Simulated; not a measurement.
# Li10Sn5Cu5, PBE: a self-consistent calculation at fixed positions

Program: an electronic-structure code (development build), plane waves with its own PAW datasets. The cell is a slab in vacuum. It was generated, and needn't be a real material.

## Input

Lengths are in Å, energies in eV and positions fractional. Keys for the starting density, mixing and convergence are left out.

```yaml
crystal:
  lattice:
    - [4.367093, 0.0, 0.0]
    - [0.122136, -6.306909, 0.0]
    - [0.0, 0.0, 20.434198]
  atoms:
    - { symbol: Li, position: [0.803641, 0.728843, 0.045213] }
    - { symbol: Li, position: [0.227968, 0.273633, 0.165771] }
    - { symbol: Li, position: [0.785305, 0.771132, 0.277117] }
    - { symbol: Li, position: [0.275022, 0.260983, 0.385734] }
    - { symbol: Li, position: [0.821145, 0.749322, 0.489804] }
    - { symbol: Sn, position: [0.752784, 0.253513, 0.047479] }
    - { symbol: Sn, position: [0.243212, 0.763497, 0.163725] }
    - { symbol: Sn, position: [0.735436, 0.26218, 0.273671] }
    - { symbol: Sn, position: [0.24306, 0.732931, 0.390059] }
    - { symbol: Sn, position: [0.78985, 0.22216, 0.487199] }
    - { symbol: Cu, position: [0.250208, 0.983662, 0.041168] }
    - { symbol: Cu, position: [0.761948, 0.517108, 0.162991] }
    - { symbol: Cu, position: [0.273638, 0.031759, 0.276102] }
    - { symbol: Cu, position: [0.812183, 0.509116, 0.395654] }
    - { symbol: Cu, position: [0.261426, 0.987673, 0.493067] }
    - { symbol: Li, position: [0.25784, 0.508504, 0.052487] }
    - { symbol: Li, position: [0.802729, 0.034793, 0.17413] }
    - { symbol: Li, position: [0.267188, 0.48831, 0.272746] }
    - { symbol: Li, position: [0.831989, 0.007402, 0.396716] }
    - { symbol: Li, position: [0.292239, 0.51761, 0.498424] }
kpoints:
  mp_grid: { grid: [4, 3, 1], shift: [0.0, 0.0, 0.0] }
magnetization:
  spin_polarized: false
scf:
  occupations: { method: fermi_dirac }
  lower_state_search: "off"
hamiltonian:
  pseudopotentials: { kind: paw }
  xc: pbe
basis:
  ecutwfc: 420
```

## Result

- Free energy: -65295.3681 eV per cell, -3264.7684 eV per atom (its zero depends on the PAW datasets)
- Energy extrapolated to zero smearing: -65295.2626 eV per cell
- Valence electrons: 195
- k-points at the start of the run: 7
- Spin: not polarised

Electrons near each atom are the smooth valence density's integral over a sphere (radii in Å: Li 1.40, Sn 1.40, Cu 1.40). The spheres may overlap, only waves up to 11 Å⁻¹ are summed, and the values aren't ionic charges.

| Atom | Electrons |
|---|---|
| Li 1 | 2.62 |
| Li 2 | 2.79 |
| Li 3 | 2.67 |
| Li 4 | 2.82 |
| Li 5 | 2.83 |
| Sn 6 | 12.21 |
| Sn 7 | 12.31 |
| Sn 8 | 12.40 |
| Sn 9 | 12.43 |
| Sn 10 | 12.41 |
| Cu 11 | 18.27 |
| Cu 12 | 18.47 |
| Cu 13 | 18.49 |
| Cu 14 | 18.64 |
| Cu 15 | 18.47 |
| Li 16 | 2.76 |
| Li 17 | 2.93 |
| Li 18 | 2.92 |
| Li 19 | 3.15 |
| Li 20 | 2.71 |

Long-wave Fourier components of the smooth valence density, as its integral over the cell times exp(-iG·r), in electrons:

| h k l | d, Å | Re | Im |
|---|---|---|---|
| 0 0 1 | 20.434 | -17.9 | -108 |
| 0 0 2 | 10.217 | 23.8 | -0.57 |
| 0 0 3 | 6.811 | -15.3 | -34.3 |
| 0 1 0 | 6.307 | 15.0 | -7.56 |
| 0 1 1 | 6.026 | -0.45 | 4.06 |
| 0 1 -1 | 6.026 | 0.19 | -4.01 |
| 0 1 2 | 5.367 | 18.8 | -7.00 |
| 0 1 -2 | 5.367 | 18.0 | -0.44 |
| 0 0 4 | 5.109 | 25.5 | 0.34 |
| 0 1 3 | 4.628 | 21.1 | 7.77 |
| 0 1 -3 | 4.628 | -4.33 | -24.2 |
| 1 0 0 | 4.366 | 9.79 | -8.07 |
| 1 0 1 | 4.270 | -4.65 | -3.71 |
| 1 0 -1 | 4.270 | -5.65 | 4.83 |

This state isn't known to be the ground state.
